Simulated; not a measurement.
# O6FSr2Mn, PBEsol +U: a self-consistent calculation at fixed positions

Program: an electronic-structure code (development build), plane waves with its own PAW datasets. The cell is a known structure type with other elements put in, at an estimated volume. It was generated, and needn't be a real material.

## Input

Lengths are in Å, energies in eV and positions fractional. Keys for the starting density, mixing and convergence are left out.

```yaml
crystal:
  lattice:
    - [0.0, 3.922094, 3.922094]
    - [3.922094, 0.0, 3.922094]
    - [3.922094, 3.922094, 0.0]
  atoms:
    - { symbol: O, position: [0.75, 0.25, 0.25] }
    - { symbol: O, position: [0.25, 0.75, 0.25] }
    - { symbol: O, position: [0.25, 0.75, 0.75] }
    - { symbol: O, position: [0.75, 0.25, 0.75] }
    - { symbol: O, position: [0.25, 0.25, 0.75] }
    - { symbol: O, position: [0.75, 0.75, 0.25] }
    - { symbol: F, position: [0.0, 0.0, 0.0] }
    - { symbol: Sr, position: [0.25, 0.25, 0.25] }
    - { symbol: Sr, position: [0.75, 0.75, 0.75] }
    - { symbol: Mn, position: [0.5, 0.5, 0.5] }
kpoints:
  mp_grid: { grid: [4, 4, 4], shift: [0.0, 0.0, 0.0] }
magnetization:
  spin_polarized: true
scf:
  occupations: { method: fermi_dirac, width: 0.016 }
hamiltonian:
  pseudopotentials: { kind: paw }
  xc: pbesol
  hubbard:
    projectors: all-electron-ortho-atomic
    sites:
      - { species: Mn, l: d, u_eff: 2.44 }
      - { species: O, l: p, u_eff: 0.0 }
    v: [{ species: [Mn, O], l: [d, p], v: 1.17, r_cut: 2.353 }]
basis:
  ecutwfc: 420
```

## Result

- Free energy: -15011.6577 eV per cell, -1501.1658 eV per atom (its zero depends on the PAW datasets)
- Energy extrapolated to zero smearing: -15011.6560 eV per cell
- Valence electrons: 78
- k-points at the start of the run: 36 (the crystal's symmetry wasn't imposed)
- Spin: collinear
- Total spin moment of the cell: about 1.9 μB

Electrons near each atom are the smooth valence density's integral over a sphere (radii in Å: O 0.95, F 0.96, Sr 1.40, Mn 1.40). The spheres may overlap, only waves up to 11 Å⁻¹ are summed, and the values aren't ionic charges. The spin moments are the program's own, from other spheres that don't overlap.

| Atom | Electrons | Spin moment, μB |
|---|---|---|
| O 1 | 5.45 | -0.04 |
| O 2 | 5.45 | -0.04 |
| O 3 | 5.45 | -0.04 |
| O 4 | 5.45 | -0.04 |
| O 5 | 5.45 | -0.04 |
| O 6 | 5.45 | -0.04 |
| F 7 | 6.43 | -0.03 |
| Sr 8 | 8.02 | 0.00 |
| Sr 9 | 8.02 | 0.00 |
| Mn 10 | 15.31 | 1.93 |

Long-wave Fourier components of the smooth valence density, as its integral over the cell times exp(-iG·r), in electrons:

| h k l | d, Å | Re | Im |
|---|---|---|---|
| 0 0 1 | 4.529 | -6.18 | 0.00 |
| 0 1 0 | 4.529 | -6.19 | 0.00 |
| 1 0 0 | 4.529 | -6.18 | 0.00 |
| 1 1 1 | 4.529 | -6.18 | 0.00 |
| 0 1 1 | 3.922 | 15.5 | 0.00 |
| 1 0 1 | 3.922 | 15.5 | 0.00 |
| 1 1 0 | 3.922 | 15.5 | 0.00 |
| 1 2 1 | 2.773 | 14.7 | 0.00 |
| 2 1 1 | 2.773 | 14.7 | 0.00 |
| 0 1 -1 | 2.773 | 14.7 | 0.00 |
| 1 0 -1 | 2.773 | 14.7 | 0.00 |
| 1 1 2 | 2.773 | 14.7 | 0.00 |
| 1 -1 0 | 2.773 | 14.7 | 0.00 |
| 0 1 2 | 2.365 | -4.09 | 0.00 |

This state isn't known to be the ground state.
